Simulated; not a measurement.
# Ni4Si2O8, PBE +U: a self-consistent calculation at fixed positions

Program: an electronic-structure code (development build), plane waves with its own PAW datasets. The cell matches entry 9005828 of the Crystallography Open Database, at 0.979 times its volume per atom.

## Input

Lengths are in Å, energies in eV and positions fractional. Keys for the starting density, mixing and convergence are left out.

```yaml
crystal:
  lattice:
    - [0.0, 4.01604708, 4.01604708]
    - [4.01604708, 0.0, 4.01604708]
    - [4.01604708, 4.01604708, 0.0]
  atoms:
    - { symbol: Ni, position: [0.625, 0.625, 0.625] }
    - { symbol: Ni, position: [0.125, 0.625, 0.625] }
    - { symbol: Ni, position: [0.625, 0.625, 0.125] }
    - { symbol: Ni, position: [0.625, 0.125, 0.625] }
    - { symbol: Si, position: [0.0, 0.0, 0.0] }
    - { symbol: Si, position: [0.25, 0.25, 0.25] }
    - { symbol: O, position: [0.368, 0.368, 0.368] }
    - { symbol: O, position: [0.354, 0.882, 0.882] }
    - { symbol: O, position: [0.368, 0.368, 0.896] }
    - { symbol: O, position: [0.882, 0.354, 0.882] }
    - { symbol: O, position: [0.896, 0.368, 0.368] }
    - { symbol: O, position: [0.882, 0.882, 0.882] }
    - { symbol: O, position: [0.368, 0.896, 0.368] }
    - { symbol: O, position: [0.882, 0.882, 0.354] }
kpoints:
  mp_grid: { grid: [4, 4, 4], shift: [0.0, 0.0, 0.0] }
magnetization:
  spin_polarized: true
scf:
  occupations: { method: fermi_dirac }
hamiltonian:
  pseudopotentials: { kind: paw }
  xc: pbe
  hubbard:
    projectors: all-electron-ortho-atomic
    sites: [{ species: Ni, l: d, u_eff: 2.82 }]
basis:
  ecutwfc: 420
```

## Result

- Free energy: -29168.9878 eV per cell, -2083.4991 eV per atom (its zero depends on the PAW datasets)
- Energy extrapolated to zero smearing: -29168.9878 eV per cell
- Valence electrons: 128
- k-points at the start of the run: 36 (the crystal's symmetry wasn't imposed)
- Spin: collinear
- Total spin moment of the cell: about 8.0 μB

Electrons near each atom are the smooth valence density's integral over a sphere (radii in Å: Ni 1.38, Si 1.40, O 0.95). The spheres may overlap, only waves up to 11 Å⁻¹ are summed, and the values aren't ionic charges. The spin moments are the program's own, from other spheres that don't overlap.

| Atom | Electrons | Spin moment, μB |
|---|---|---|
| Ni 1 | 17.67 | 1.63 |
| Ni 2 | 17.67 | 1.63 |
| Ni 3 | 17.67 | 1.63 |
| Ni 4 | 17.67 | 1.63 |
| Si 5 | 6.96 | 0.01 |
| Si 6 | 6.96 | 0.01 |
| O 7 | 5.87 | 0.13 |
| O 8 | 5.87 | 0.13 |
| O 9 | 5.87 | 0.13 |
| O 10 | 5.87 | 0.13 |
| O 11 | 5.87 | 0.13 |
| O 12 | 5.87 | 0.13 |
| O 13 | 5.87 | 0.13 |
| O 14 | 5.87 | 0.13 |

Long-wave Fourier components of the smooth valence density, as its integral over the cell times exp(-iG·r), in electrons:

| h k l | d, Å | Re | Im |
|---|---|---|---|
| 0 0 1 | 4.637 | -18.0 | 18.0 |
| 0 1 0 | 4.637 | -18.0 | 18.0 |
| 1 0 0 | 4.637 | -18.0 | 18.0 |
| 1 1 1 | 4.637 | -18.0 | -18.0 |
| 1 2 1 | 2.840 | 1.75 | 0.00 |
| 2 1 1 | 2.840 | 1.75 | 0.00 |
| 0 1 -1 | 2.840 | 1.75 | 0.00 |
| 1 0 -1 | 2.840 | 1.75 | 0.00 |
| 1 1 2 | 2.840 | 1.75 | 0.00 |
| 1 -1 0 | 2.840 | 1.75 | 0.00 |
| 0 1 2 | 2.422 | 17.9 | 17.9 |
| 0 2 1 | 2.422 | 17.9 | 17.9 |
| 1 0 2 | 2.422 | 17.9 | 17.9 |
| 1 1 -1 | 2.422 | 17.9 | -17.9 |

This state isn't known to be the ground state.
